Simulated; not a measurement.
# Au2Tb4As4, PBE: a self-consistent calculation at fixed positions

Program: an electronic-structure code (development build), plane waves with its own PAW datasets. The cell is a known structure type with other elements put in, then strained and with its atoms displaced. It was generated, and needn't be a real material.

## Input

Lengths are in Å, energies in eV and positions fractional. Keys for the starting density, mixing and convergence are left out.

```yaml
crystal:
  lattice:
    - [4.174914, -0.044564, 0.006984]
    - [-2.12605, 3.734216, 0.055634]
    - [0.0235, 0.229729, 14.584893]
  atoms:
    - { symbol: Au, position: [0.980655, 0.997598, 0.242257] }
    - { symbol: Au, position: [0.004361, 0.980932, 0.739588] }
    - { symbol: Tb, position: [0.348302, 0.702701, 0.616119] }
    - { symbol: Tb, position: [0.658621, 0.330786, 0.119221] }
    - { symbol: Tb, position: [0.32129, 0.626397, 0.881184] }
    - { symbol: Tb, position: [0.645413, 0.320507, 0.379537] }
    - { symbol: As, position: [0.997958, 0.991985, 0.997815] }
    - { symbol: As, position: [0.002682, 0.987096, 0.495032] }
    - { symbol: As, position: [0.327121, 0.691093, 0.240161] }
    - { symbol: As, position: [0.653374, 0.313356, 0.746617] }
kpoints:
  mp_grid: { grid: [5, 5, 2], shift: [0.0, 0.0, 0.5] }
magnetization:
  spin_polarized: false
scf:
  occupations: { method: fermi_dirac }
  lower_state_search: "off"
hamiltonian:
  pseudopotentials: { kind: paw }
  xc: pbe
basis:
  ecutwfc: 420
```

## Result

- Free energy: -85487.9366 eV per cell, -8548.7937 eV per atom (its zero depends on the PAW datasets)
- Energy extrapolated to zero smearing: -85486.2539 eV per cell
- Valence electrons: 174
- k-points at the start of the run: 25
- Spin: not polarised

Electrons near each atom are the smooth valence density's integral over a sphere (radii in Å: Au 1.40, Tb 1.40, As 1.40). The spheres may overlap, only waves up to 11 Å⁻¹ are summed, and the values aren't ionic charges.

| Atom | Electrons |
|---|---|
| Au 1 | 18.22 |
| Au 2 | 18.21 |
| Tb 3 | 16.89 |
| Tb 4 | 16.90 |
| Tb 5 | 16.85 |
| Tb 6 | 16.85 |
| As 7 | 14.14 |
| As 8 | 14.15 |
| As 9 | 14.56 |
| As 10 | 14.52 |

Long-wave Fourier components of the smooth valence density, as its integral over the cell times exp(-iG·r), in electrons:

| h k l | d, Å | Re | Im |
|---|---|---|---|
| 0 0 1 | 14.579 | 0.18 | -0.66 |
| 0 0 2 | 7.290 | -28.7 | -4.94 |
| 0 0 3 | 4.860 | -1.06 | 0.10 |
| 0 1 0 | 3.710 | 16.1 | 2.03 |
| 1 -1 0 | 3.671 | 11.3 | -3.68 |
| 0 0 4 | 3.645 | 18.7 | 10.6 |
| 0 1 1 | 3.623 | -16.3 | -3.08 |
| 1 0 0 | 3.606 | 9.20 | -0.63 |
| 1 -1 -1 | 3.571 | 12.0 | 1.94 |
| 0 1 -1 | 3.568 | 6.48 | -0.67 |
| 1 -1 1 | 3.550 | -7.94 | 3.92 |
| 1 0 1 | 3.515 | 14.2 | -0.42 |
| 1 0 -1 | 3.485 | -10.8 | -0.68 |
| 0 1 2 | 3.350 | 6.95 | -5.42 |

This state isn't known to be the ground state.
